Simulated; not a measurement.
# CaO, r2SCAN: a self-consistent calculation at fixed positions

Program: an electronic-structure code (development build), plane waves with its own PAW datasets. The cell matches entry 9006741 of the Crystallography Open Database, at 1.040 times its volume per atom.

## Input

Lengths are in Å, energies in eV and positions fractional. Keys for the starting density, mixing and convergence are left out.

```yaml
crystal:
  lattice:
    - [0.0, 2.52081056, 2.52081056]
    - [2.52081056, 0.0, 2.52081056]
    - [2.52081056, 2.52081056, 0.0]
  atoms:
    - { symbol: Ca, position: [0.0, 0.0, 0.0] }
    - { symbol: O, position: [0.5, 0.5, 0.5] }
kpoints:
  mp_grid: { grid: [6, 6, 6], shift: [0.0, 0.0, 0.0] }
magnetization:
  spin_polarized: false
scf:
  occupations: { method: fermi_dirac }
  lower_state_search: "off"
hamiltonian:
  pseudopotentials: { kind: paw }
  xc: r2scan
basis:
  ecutwfc: 500
```

## Result

- Free energy: -2393.8913 eV per cell, -1196.9456 eV per atom (its zero depends on the PAW datasets)
- Energy extrapolated to zero smearing: -2393.8913 eV per cell
- Valence electrons: 16
- k-points at the start of the run: 16
- Spin: not polarised

Electrons near each atom are the smooth valence density's integral over a sphere (radii in Å: Ca 1.40, O 0.95). The spheres may overlap, only waves up to 11 Å⁻¹ are summed, and the values aren't ionic charges.

| Atom | Electrons |
|---|---|
| Ca 1 | 8.45 |
| O 2 | 5.63 |

Long-wave Fourier components of the smooth valence density, as its integral over the cell times exp(-iG·r), in electrons:

| h k l | d, Å | Re | Im |
|---|---|---|---|
| 0 0 1 | 2.911 | 0.98 | 0.00 |
| 0 1 0 | 2.911 | 0.98 | 0.00 |
| 1 0 0 | 2.911 | 0.98 | 0.00 |
| 1 1 1 | 2.911 | 0.98 | 0.00 |
| 0 1 1 | 2.521 | 8.82 | 0.00 |
| 1 0 1 | 2.521 | 8.82 | 0.00 |
| 1 1 0 | 2.521 | 8.82 | 0.00 |
| 1 2 1 | 1.782 | 5.39 | 0.00 |
| 2 1 1 | 1.782 | 5.39 | 0.00 |
| 0 1 -1 | 1.782 | 5.39 | 0.00 |
| 1 0 -1 | 1.782 | 5.39 | 0.00 |
| 1 1 2 | 1.782 | 5.39 | 0.00 |
| 1 -1 0 | 1.782 | 5.39 | 0.00 |
| 0 1 2 | 1.520 | 0.30 | 0.00 |

This state isn't known to be the ground state.
